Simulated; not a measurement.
# HoPt3, PBE: a self-consistent calculation at fixed positions

Program: an electronic-structure code (development build), plane waves with its own PAW datasets. The cell is a slab in vacuum. It was generated, and needn't be a real material.

## Input

Lengths are in Å, energies in eV and positions fractional. Keys for the starting density, mixing and convergence are left out.

```yaml
crystal:
  lattice:
    - [4.058677, 0.0, 0.0]
    - [0.021503, 4.03838, 0.0]
    - [0.0, 0.0, 14.845605]
  atoms:
    - { symbol: Ho, position: [0.048411, 0.014108, 0.214323] }
    - { symbol: Pt, position: [0.505794, 0.957989, 0.062886] }
    - { symbol: Pt, position: [0.493463, 0.506222, 0.216326] }
    - { symbol: Pt, position: [0.024183, 0.493301, 0.066756] }
kpoints:
  mp_grid: { grid: [5, 5, 1], shift: [0.0, 0.0, 0.0] }
magnetization:
  spin_polarized: false
scf:
  occupations: { method: fermi_dirac }
  lower_state_search: "off"
hamiltonian:
  pseudopotentials: { kind: paw }
  xc: pbe
basis:
  ecutwfc: 420
```

## Result

- Free energy: -48885.4380 eV per cell, -12221.3595 eV per atom (its zero depends on the PAW datasets)
- Energy extrapolated to zero smearing: -48885.0341 eV per cell
- Valence electrons: 75
- k-points at the start of the run: 13
- Spin: not polarised

Electrons near each atom are the smooth valence density's integral over a sphere (radii in Å: Ho 1.40, Pt 1.40). The spheres may overlap, only waves up to 11 Å⁻¹ are summed, and the values aren't ionic charges.

| Atom | Electrons |
|---|---|
| Ho 1 | 19.03 |
| Pt 2 | 16.75 |
| Pt 3 | 16.93 |
| Pt 4 | 16.76 |

Long-wave Fourier components of the smooth valence density, as its integral over the cell times exp(-iG·r), in electrons:

| h k l | d, Å | Re | Im |
|---|---|---|---|
| 0 0 1 | 14.846 | 40.6 | -51.1 |
| 0 0 2 | 7.423 | -9.73 | -39.0 |
| 0 0 3 | 4.949 | -9.68 | -2.24 |
| 1 0 0 | 4.059 | 1.52 | -6.96 |
| 0 1 0 | 4.038 | 1.88 | 2.06 |
| 1 0 1 | 3.915 | -5.45 | -4.44 |
| 1 0 -1 | 3.915 | 6.17 | -0.71 |
| 0 1 1 | 3.897 | 0.73 | 0.65 |
| 0 1 -1 | 3.897 | 0.23 | 4.27 |
| 0 0 4 | 3.711 | 16.5 | -3.72 |
| 1 0 2 | 3.561 | -5.31 | 2.10 |
| 1 0 -2 | 3.561 | 1.25 | 5.13 |
| 0 1 2 | 3.547 | -0.39 | 1.91 |
| 0 1 -2 | 3.547 | -3.46 | 3.46 |

This state isn't known to be the ground state.
